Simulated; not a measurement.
# Cd2Y, a composed functional: a self-consistent calculation at fixed positions

Program: an electronic-structure code (development build), plane waves with its own PAW datasets. The cell matches entry 2106144 of the Crystallography Open Database, at 0.971 times its volume per atom.

## Input

Lengths are in Å, energies in eV and positions fractional. Keys for the starting density, mixing and convergence are left out.

```yaml
crystal:
  lattice:
    - [4.83439663, 0.0, 0.0]
    - [-2.41719831, 4.18671423, 0.0]
    - [0.0, 0.0, 3.46686247]
  atoms:
    - { symbol: Cd, position: [0.3333, 0.6667, 0.4783] }
    - { symbol: Cd, position: [0.6667, 0.3333, 0.5217] }
    - { symbol: "Y", position: [0.0, 0.0, 0.0] }
kpoints:
  mp_grid: { grid: [4, 4, 5], shift: [0.0, 0.0, 0.0] }
magnetization:
  spin_polarized: false
scf:
  occupations: { method: fermi_dirac }
  lower_state_search: "off"
hamiltonian:
  pseudopotentials: { kind: paw }
  xc: { exchange: r2scan, correlation: pbe }
basis:
  ecutwfc: 500
```

## Result

- Free energy: -20395.9635 eV per cell, -6798.6545 eV per atom (its zero depends on the PAW datasets)
- Energy extrapolated to zero smearing: -20395.9324 eV per cell
- Valence electrons: 51
- k-points at the start of the run: 27
- Spin: not polarised

Electrons near each atom are the smooth valence density's integral over a sphere (radii in Å: Cd 1.40, Y 1.40). The spheres may overlap, only waves up to 11 Å⁻¹ are summed, and the values aren't ionic charges.

| Atom | Electrons |
|---|---|
| Cd 1 | 18.90 |
| Cd 2 | 18.90 |
| Y 3 | 8.79 |

Long-wave Fourier components of the smooth valence density, as the integral over the cell of the density times exp(-iG·r), in electrons:

| h k l | d, Å | Re | Im |
|---|---|---|---|
| 0 1 0 | 4.187 | -8.98 | 0.00 |
| 1 0 0 | 4.187 | -8.98 | 0.00 |
| 1 -1 0 | 4.187 | -9.00 | 0.00 |
| 0 0 1 | 3.467 | -23.2 | 0.00 |
| 0 1 1 | 2.670 | 19.6 | 0.00 |
| 0 1 -1 | 2.670 | 13.8 | 0.00 |
| 1 0 1 | 2.670 | 13.8 | 0.00 |
| 1 0 -1 | 2.670 | 19.6 | 0.00 |
| 1 -1 1 | 2.670 | 19.6 | 0.00 |
| 1 -1 -1 | 2.670 | 13.8 | 0.00 |
| 1 1 0 | 2.417 | 26.4 | 0.00 |
| 2 -1 0 | 2.417 | 26.4 | 0.00 |
| 1 -2 0 | 2.417 | 26.4 | 0.00 |
| 0 2 0 | 2.093 | -6.56 | 0.00 |

This state isn't known to be the ground state.
